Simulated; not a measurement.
# Li4O8W2, a composed functional: a self-consistent calculation at fixed positions

Program: an electronic-structure code (development build), plane waves with its own PAW datasets. The cell matches entry 1523083 of the Crystallography Open Database, at 0.993 times its volume per atom.

## Input

Lengths are in Å, energies in eV and positions fractional. Keys for the starting density, mixing and convergence are left out.

```yaml
crystal:
  lattice:
    - [4.86568856, 2.96601952, 0.0]
    - [4.86568856, -2.96601952, 0.0]
    - [0.04894069, 0.0, -4.98081791]
  atoms:
    - { symbol: Li, position: [0.188, 0.464, 0.805] }
    - { symbol: Li, position: [0.536, 0.812, 0.695] }
    - { symbol: Li, position: [0.812, 0.536, 0.195] }
    - { symbol: Li, position: [0.464, 0.188, 0.305] }
    - { symbol: O, position: [0.484, 0.236, 0.621] }
    - { symbol: O, position: [0.764, 0.516, 0.879] }
    - { symbol: O, position: [0.516, 0.764, 0.379] }
    - { symbol: O, position: [0.236, 0.484, 0.121] }
    - { symbol: O, position: [0.031, 0.191, 0.437] }
    - { symbol: O, position: [0.809, 0.969, 0.063] }
    - { symbol: O, position: [0.969, 0.809, 0.563] }
    - { symbol: O, position: [0.191, 0.031, 0.937] }
    - { symbol: W, position: [0.8298, 0.1702, 0.75] }
    - { symbol: W, position: [0.1702, 0.8298, 0.25] }
kpoints:
  mp_grid: { grid: [4, 4, 4], shift: [0.5, 0.5, 0.0] }
magnetization:
  spin_polarized: false
scf:
  occupations: { method: fermi_dirac }
  lower_state_search: "off"
hamiltonian:
  pseudopotentials: { kind: paw }
  xc: { exchange: rpw86, correlation: pbe }
basis:
  ecutwfc: 420
```

## Result

- Free energy: -26336.0519 eV per cell, -1881.1466 eV per atom (its zero depends on the PAW datasets)
- Energy extrapolated to zero smearing: -26336.0519 eV per cell
- Valence electrons: 88
- k-points at the start of the run: 22
- Spin: not polarised

Electrons near each atom are the smooth valence density's integral over a sphere (radii in Å: Li 1.40, O 0.95, W 1.40). The spheres may overlap, only waves up to 11 Å⁻¹ are summed, and the values aren't ionic charges.

| Atom | Electrons |
|---|---|
| Li 1 | 4.44 |
| Li 2 | 4.44 |
| Li 3 | 4.44 |
| Li 4 | 4.44 |
| O 5 | 5.74 |
| O 6 | 5.74 |
| O 7 | 5.74 |
| O 8 | 5.74 |
| O 9 | 5.75 |
| O 10 | 5.75 |
| O 11 | 5.75 |
| O 12 | 5.75 |
| W 13 | 12.92 |
| W 14 | 12.92 |

Long-wave Fourier components of the smooth valence density, as the integral over the cell of the density times exp(-iG·r), in electrons:

| h k l | d, Å | Re | Im |
|---|---|---|---|
| 0 1 0 | 5.065 | 12.0 | 0.00 |
| 1 0 0 | 5.065 | 12.0 | 0.00 |
| 1 1 0 | 4.865 | 14.8 | 0.00 |
| 0 1 1 | 3.561 | 11.2 | 0.00 |
| 1 0 1 | 3.561 | -11.2 | 0.00 |
| 0 1 -1 | 3.542 | -19.2 | 0.00 |
| 1 0 -1 | 3.542 | 19.2 | 0.00 |
| 1 -1 0 | 2.966 | 1.11 | 0.00 |
| 1 2 0 | 2.846 | 14.5 | 0.00 |
| 2 1 0 | 2.846 | 14.5 | 0.00 |
| 1 -1 1 | 2.548 | 0.08 | 0.00 |
| 1 -1 -1 | 2.548 | -0.08 | 0.00 |
| 0 2 0 | 2.533 | -4.04 | 0.00 |
| 2 0 0 | 2.533 | -4.04 | 0.00 |

This state isn't known to be the ground state.
